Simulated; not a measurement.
# In3La, PBE with spin-orbit coupling: a self-consistent calculation at fixed positions

Program: an electronic-structure code (development build), plane waves with its own PAW datasets. The cell is a known structure type with other elements put in, at an estimated volume. It was generated, and needn't be a real material.

## Input

Lengths are in Å, energies in eV and positions fractional. Keys for the starting density, mixing and convergence are left out.

```yaml
crystal:
  lattice:
    - [4.735051, 0.0, 0.0]
    - [0.0, 4.735051, 0.0]
    - [0.0, 0.0, 4.735051]
  atoms:
    - { symbol: In, position: [0.0, 0.5, 0.5] }
    - { symbol: In, position: [0.5, 0.0, 0.5] }
    - { symbol: In, position: [0.5, 0.5, 0.0] }
    - { symbol: La, position: [0.0, 0.0, 0.0] }
kpoints:
  mp_grid: { grid: [4, 4, 4], shift: [0.5, 0.5, 0.5] }
magnetization:
  noncollinear: true
  spin_orbit: true
scf:
  occupations: { method: fermi_dirac }
hamiltonian:
  pseudopotentials: { kind: paw_fr }
  xc: pbe
basis:
  ecutwfc: 420
```

## Result

- Free energy: -23056.5910 eV per cell, -5764.1478 eV per atom (its zero depends on the PAW datasets)
- Energy extrapolated to zero smearing: -23056.5500 eV per cell
- Valence electrons: 50
- k-points at the start of the run: 4
- Spin: spinor wavefunctions, with every site's spin moment under 0.01 μB

Electrons near each atom are the smooth valence density's integral over a sphere (radii in Å: In 1.40, La 1.40). The spheres may overlap, only waves up to 11 Å⁻¹ are summed, and the values aren't ionic charges.

| Atom | Electrons |
|---|---|
| In 1 | 11.45 |
| In 2 | 11.45 |
| In 3 | 11.45 |
| La 4 | 8.28 |

Long-wave Fourier components of the smooth valence density, as its integral over the cell times exp(-iG·r), in electrons:

| h k l | d, Å | Re | Im |
|---|---|---|---|
| 0 0 1 | 4.735 | -3.10 | 0.00 |
| 0 1 0 | 4.735 | -3.10 | 0.00 |
| 1 0 0 | 4.735 | -3.10 | 0.00 |
| 0 1 1 | 3.348 | -3.60 | 0.00 |
| 0 1 -1 | 3.348 | -3.60 | 0.00 |
| 1 0 1 | 3.348 | -3.60 | 0.00 |
| 1 0 -1 | 3.348 | -3.60 | 0.00 |
| 1 1 0 | 3.348 | -3.60 | 0.00 |
| 1 -1 0 | 3.348 | -3.60 | 0.00 |
| 1 1 1 | 2.734 | 24.0 | 0.00 |
| 1 1 -1 | 2.734 | 24.0 | 0.00 |
| 1 -1 1 | 2.734 | 24.0 | 0.00 |
| 1 -1 -1 | 2.734 | 24.0 | 0.00 |
| 0 0 2 | 2.368 | 20.1 | 0.00 |

This state isn't known to be the ground state.
